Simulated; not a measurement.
# Sr4Zn4As6, r2SCAN: a self-consistent calculation at fixed positions

Program: an electronic-structure code (development build), plane waves with its own PAW datasets. The cell is strained, with displaced atoms. It was generated, and needn't be a real material.

## Input

Lengths are in Å, energies in eV and positions fractional. Keys for the starting density, mixing and convergence are left out.

```yaml
crystal:
  lattice:
    - [-0.010418, 4.318787, 0.022727]
    - [8.12817, -2.179145, 0.003152]
    - [-1.057991, 2.110676, -9.707755]
  atoms:
    - { symbol: Sr, position: [0.241235, 0.864176, 0.347946] }
    - { symbol: Sr, position: [0.692174, 0.122387, 0.666788] }
    - { symbol: Sr, position: [0.38863, 0.735415, 0.953297] }
    - { symbol: Sr, position: [0.63462, 0.260488, 0.042462] }
    - { symbol: Zn, position: [0.994494, 0.751034, 0.694843] }
    - { symbol: Zn, position: [0.940202, 0.231277, 0.313552] }
    - { symbol: Zn, position: [0.393395, 0.462138, 0.662707] }
    - { symbol: Zn, position: [0.55801, 0.528421, 0.333845] }
    - { symbol: As, position: [0.097892, 0.036292, 0.86629] }
    - { symbol: As, position: [0.911392, 0.962477, 0.130186] }
    - { symbol: As, position: [0.145411, 0.509325, 0.200867] }
    - { symbol: As, position: [0.83635, 0.501672, 0.799267] }
    - { symbol: As, position: [0.387407, 0.231864, 0.460707] }
    - { symbol: As, position: [0.626202, 0.754143, 0.533568] }
kpoints:
  mp_grid: { grid: [5, 3, 2], shift: [0.0, 0.5, 0.5] }
magnetization:
  spin_polarized: false
scf:
  occupations: { method: gaussian, width: 0.0289 }
  lower_state_search: "off"
hamiltonian:
  pseudopotentials: { kind: paw }
  xc: r2scan
basis:
  ecutwfc: 500
```

## Result

- Free energy: -56723.2730 eV per cell, -4051.6624 eV per atom (its zero depends on the PAW datasets)
- Energy extrapolated to zero smearing: -56723.2730 eV per cell
- Valence electrons: 178
- k-points at the start of the run: 15
- Spin: not polarised

Electrons near each atom are the smooth valence density's integral over a sphere (radii in Å: Sr 1.40, Zn 1.40, As 1.40). The spheres may overlap, only waves up to 11 Å⁻¹ are summed, and the values aren't ionic charges.

| Atom | Electrons |
|---|---|
| Sr 1 | 8.09 |
| Sr 2 | 8.09 |
| Sr 3 | 8.04 |
| Sr 4 | 8.02 |
| Zn 5 | 11.29 |
| Zn 6 | 11.19 |
| Zn 7 | 11.20 |
| Zn 8 | 11.25 |
| As 9 | 14.10 |
| As 10 | 14.05 |
| As 11 | 14.23 |
| As 12 | 14.28 |
| As 13 | 14.21 |
| As 14 | 14.21 |

Long-wave Fourier components of the smooth valence density, as its integral over the cell times exp(-iG·r), in electrons:

| h k l | d, Å | Re | Im |
|---|---|---|---|
| 0 0 1 | 9.717 | -12.3 | 0.46 |
| 0 1 0 | 8.074 | -8.88 | 1.10 |
| 0 1 -1 | 6.574 | 22.9 | 0.65 |
| 0 1 1 | 5.901 | -0.83 | -0.06 |
| 0 0 2 | 4.858 | -18.9 | 2.21 |
| 0 1 -2 | 4.380 | 12.1 | -1.46 |
| 1 0 0 | 4.106 | 7.23 | 2.51 |
| 1 -1 1 | 4.100 | 10.1 | 3.24 |
| 1 -1 0 | 4.070 | 21.6 | -2.42 |
| 1 0 1 | 4.042 | 19.1 | -0.71 |
| 0 2 0 | 4.037 | 7.42 | -5.00 |
| 0 1 2 | 3.975 | 33.7 | 0.98 |
| 0 2 -1 | 3.882 | 23.2 | 0.75 |
| 0 2 1 | 3.591 | 36.9 | 1.52 |

This state isn't known to be the ground state.
